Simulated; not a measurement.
# Sn4As4Na4, LDA: a self-consistent calculation at fixed positions

Program: an electronic-structure code (development build), plane waves with its own PAW datasets. The cell is a slab in vacuum. It was generated, and needn't be a real material.

## Input

Lengths are in Å, energies in eV and positions fractional. Keys for the starting density, mixing and convergence are left out.

```yaml
crystal:
  lattice:
    - [11.701454, 0.0, 0.0]
    - [0.000828, -4.002248, 0.0]
    - [0.0, 0.0, 19.828162]
  atoms:
    - { symbol: Sn, position: [0.351131, 0.186121, 0.094937] }
    - { symbol: Sn, position: [0.354345, 0.730538, 0.25747] }
    - { symbol: Sn, position: [0.837189, 0.162979, 0.098563] }
    - { symbol: Sn, position: [0.86518, 0.738367, 0.272953] }
    - { symbol: As, position: [0.476403, 0.754884, 0.134668] }
    - { symbol: As, position: [0.490152, 0.187862, 0.320658] }
    - { symbol: As, position: [0.006858, 0.742862, 0.024513] }
    - { symbol: As, position: [0.974996, 0.241211, 0.202068] }
    - { symbol: Na, position: [0.651281, 0.77737, 0.035786] }
    - { symbol: Na, position: [0.643428, 0.265632, 0.204495] }
    - { symbol: Na, position: [0.141838, 0.719488, 0.152296] }
    - { symbol: Na, position: [0.138989, 0.243807, 0.326773] }
kpoints:
  mp_grid: { grid: [2, 5, 1], shift: [0.0, 0.0, 0.0] }
magnetization:
  spin_polarized: false
scf:
  occupations: { method: methfessel_paxton, width: 0.0247 }
  lower_state_search: "off"
hamiltonian:
  pseudopotentials: { kind: paw }
  xc: lda
basis:
  ecutwfc: 420
```

## Result

- Free energy: -48476.0489 eV per cell, -4039.6707 eV per atom (its zero depends on the PAW datasets)
- Energy extrapolated to zero smearing: -48476.0488 eV per cell
- Valence electrons: 152
- k-points at the start of the run: 6
- Spin: not polarised

Electrons near each atom are the smooth valence density's integral over a sphere (radii in Å: Sn 1.40, As 1.40, Na 1.40). The spheres may overlap, only waves up to 11 Å⁻¹ are summed, and the values aren't ionic charges.

| Atom | Electrons |
|---|---|
| Sn 1 | 12.27 |
| Sn 2 | 12.17 |
| Sn 3 | 12.17 |
| Sn 4 | 12.15 |
| As 5 | 14.16 |
| As 6 | 13.75 |
| As 7 | 13.60 |
| As 8 | 14.03 |
| Na 9 | 8.23 |
| Na 10 | 8.26 |
| Na 11 | 8.29 |
| Na 12 | 8.14 |

Long-wave Fourier components of the smooth valence density, as the integral over the cell of the density times exp(-iG·r), in electrons:

| h k l | d, Å | Re | Im |
|---|---|---|---|
| 0 0 1 | 19.828 | 54.7 | -110 |
| 1 0 0 | 11.701 | 0.37 | -0.84 |
| 1 0 1 | 10.078 | 4.33 | 11.0 |
| 1 0 -1 | 10.078 | 11.6 | 1.52 |
| 0 0 2 | 9.914 | -33.0 | -44.9 |
| 1 0 2 | 7.564 | 10.9 | 3.05 |
| 1 0 -2 | 7.564 | 2.42 | 7.91 |
| 0 0 3 | 6.609 | 4.55 | -3.53 |
| 2 0 0 | 5.851 | 31.1 | 22.5 |
| 1 0 3 | 5.755 | 0.36 | 7.15 |
| 1 0 -3 | 5.755 | 3.60 | -6.14 |
| 2 0 1 | 5.612 | 29.8 | -14.0 |
| 2 0 -1 | 5.612 | -11.4 | 27.9 |
| 2 0 2 | 5.039 | 5.41 | -16.4 |

This state isn't known to be the ground state.
